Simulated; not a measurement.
# Rh3SiLu, PBEsol: a self-consistent calculation at fixed positions

Program: an electronic-structure code (development build), plane waves with its own PAW datasets. The cell is a known structure type with other elements put in, then strained and with its atoms displaced. It was generated, and needn't be a real material.

## Input

Lengths are in Å, energies in eV and positions fractional. Keys for the starting density, mixing and convergence are left out.

```yaml
crystal:
  lattice:
    - [4.310972, -0.064977, -0.042389]
    - [-0.064977, 4.383258, 0.063931]
    - [-0.042389, 0.063931, 4.25172]
  atoms:
    - { symbol: Rh, position: [0.005892, 0.514275, 0.527587] }
    - { symbol: Rh, position: [0.500976, 0.978628, 0.47371] }
    - { symbol: Rh, position: [0.481652, 0.493739, 0.04236] }
    - { symbol: Si, position: [0.477383, 0.486957, 0.520052] }
    - { symbol: Lu, position: [0.994897, 0.988886, 0.001009] }
kpoints:
  mp_grid: { grid: [4, 4, 4], shift: [0.5, 0.5, 0.0] }
magnetization:
  spin_polarized: false
scf:
  occupations: { method: fermi_dirac, width: 0.0279 }
  lower_state_search: "off"
hamiltonian:
  pseudopotentials: { kind: paw }
  xc: pbesol
basis:
  ecutwfc: 420
```

## Result

- Free energy: -34251.4981 eV per cell, -6850.2996 eV per atom (its zero depends on the PAW datasets)
- Energy extrapolated to zero smearing: -34251.4981 eV per cell
- Valence electrons: 80
- k-points at the start of the run: 32
- Spin: not polarised

Electrons near each atom are the smooth valence density's integral over a sphere (radii in Å: Rh 1.40, Si 1.40, Lu 1.40). The spheres may overlap, only waves up to 11 Å⁻¹ are summed, and the values aren't ionic charges.

| Atom | Electrons |
|---|---|
| Rh 1 | 16.62 |
| Rh 2 | 16.56 |
| Rh 3 | 16.68 |
| Si 4 | 5.79 |
| Lu 5 | 22.83 |

Long-wave Fourier components of the smooth valence density, as its integral over the cell times exp(-iG·r), in electrons:

| h k l | d, Å | Re | Im |
|---|---|---|---|
| 0 1 0 | 4.380 | 4.54 | 3.76 |
| 1 0 0 | 4.309 | 4.76 | -1.65 |
| 0 0 1 | 4.250 | 4.63 | -3.31 |
| 1 -1 0 | 3.118 | 7.72 | 1.26 |
| 0 1 1 | 3.096 | 7.99 | -2.57 |
| 1 0 -1 | 3.055 | 8.24 | -6.43 |
| 1 1 0 | 3.028 | 7.44 | 3.69 |
| 0 1 -1 | 3.007 | 7.90 | -0.51 |
| 1 0 1 | 2.997 | 7.71 | 6.08 |
| 1 -1 -1 | 2.557 | 41.2 | 1.76 |
| 1 1 1 | 2.474 | 40.2 | 0.28 |
| 1 -1 1 | 2.474 | 40.8 | -3.26 |
| 1 1 -1 | 2.458 | 40.0 | 5.14 |
| 0 2 0 | 2.190 | 36.2 | 3.22 |

This state isn't known to be the ground state.
